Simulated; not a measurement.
# TmRh2Si2, a composed functional: a self-consistent calculation at fixed positions

Program: an electronic-structure code (development build), plane waves with its own PAW datasets. The cell is a known structure type with other elements put in, then strained and with its atoms displaced. It was generated, and needn't be a real material.

## Input

Lengths are in Å, energies in eV and positions fractional. Keys for the starting density, mixing and convergence are left out.

```yaml
crystal:
  lattice:
    - [0.027859, 4.067068, 0.046993]
    - [4.040894, 0.027859, 0.000972]
    - [2.033205, 1.990804, -4.875489]
  atoms:
    - { symbol: Tm, position: [0.018391, 0.044271, 0.000291] }
    - { symbol: Rh, position: [0.739316, 0.159551, 0.530434] }
    - { symbol: Rh, position: [0.226888, 0.68944, 0.536624] }
    - { symbol: Si, position: [0.398039, 0.407872, 0.184936] }
    - { symbol: Si, position: [0.653852, 0.604917, 0.75681] }
kpoints:
  mp_grid: { grid: [5, 5, 4], shift: [0.0, 0.0, 0.5] }
magnetization:
  spin_polarized: false
scf:
  occupations: { method: fermi_dirac }
  lower_state_search: "off"
hamiltonian:
  pseudopotentials: { kind: paw }
  xc: { exchange: { rpbe: 0.47, b88: 0.53 }, correlation: lda }
basis:
  ecutwfc: 420
```

## Result

- Free energy: -27254.8051 eV per cell, -5450.9610 eV per atom (its zero depends on the PAW datasets)
- Energy extrapolated to zero smearing: -27254.6047 eV per cell
- Valence electrons: 65
- k-points at the start of the run: 50
- Spin: not polarised

Electrons near each atom are the smooth valence density's integral over a sphere (radii in Å: Tm 1.40, Rh 1.40, Si 1.40). The spheres may overlap, only waves up to 11 Å⁻¹ are summed, and the values aren't ionic charges.

| Atom | Electrons |
|---|---|
| Tm 1 | 20.97 |
| Rh 2 | 16.62 |
| Rh 3 | 16.59 |
| Si 4 | 3.71 |
| Si 5 | 4.69 |

Long-wave Fourier components of the smooth valence density, as its integral over the cell times exp(-iG·r), in electrons:

| h k l | d, Å | Re | Im |
|---|---|---|---|
| 0 0 1 | 4.899 | -7.14 | 6.15 |
| 1 0 0 | 3.787 | 16.1 | -1.53 |
| 0 1 0 | 3.736 | 16.1 | -3.69 |
| 0 1 1 | 3.735 | 11.5 | -6.06 |
| 1 0 1 | 3.725 | 13.9 | -2.08 |
| 1 1 1 | 2.886 | -3.09 | -13.6 |
| 1 -1 0 | 2.847 | -2.02 | 9.64 |
| 1 0 -1 | 2.575 | 13.8 | -2.20 |
| 0 1 -1 | 2.540 | 13.0 | -4.86 |
| 0 1 2 | 2.539 | 16.6 | -3.69 |
| 1 0 2 | 2.518 | 14.3 | -1.64 |
| 1 1 0 | 2.505 | 28.2 | 4.49 |
| 1 -1 -1 | 2.478 | 31.2 | -0.54 |
| 1 1 2 | 2.469 | 30.7 | -2.46 |

This state isn't known to be the ground state.
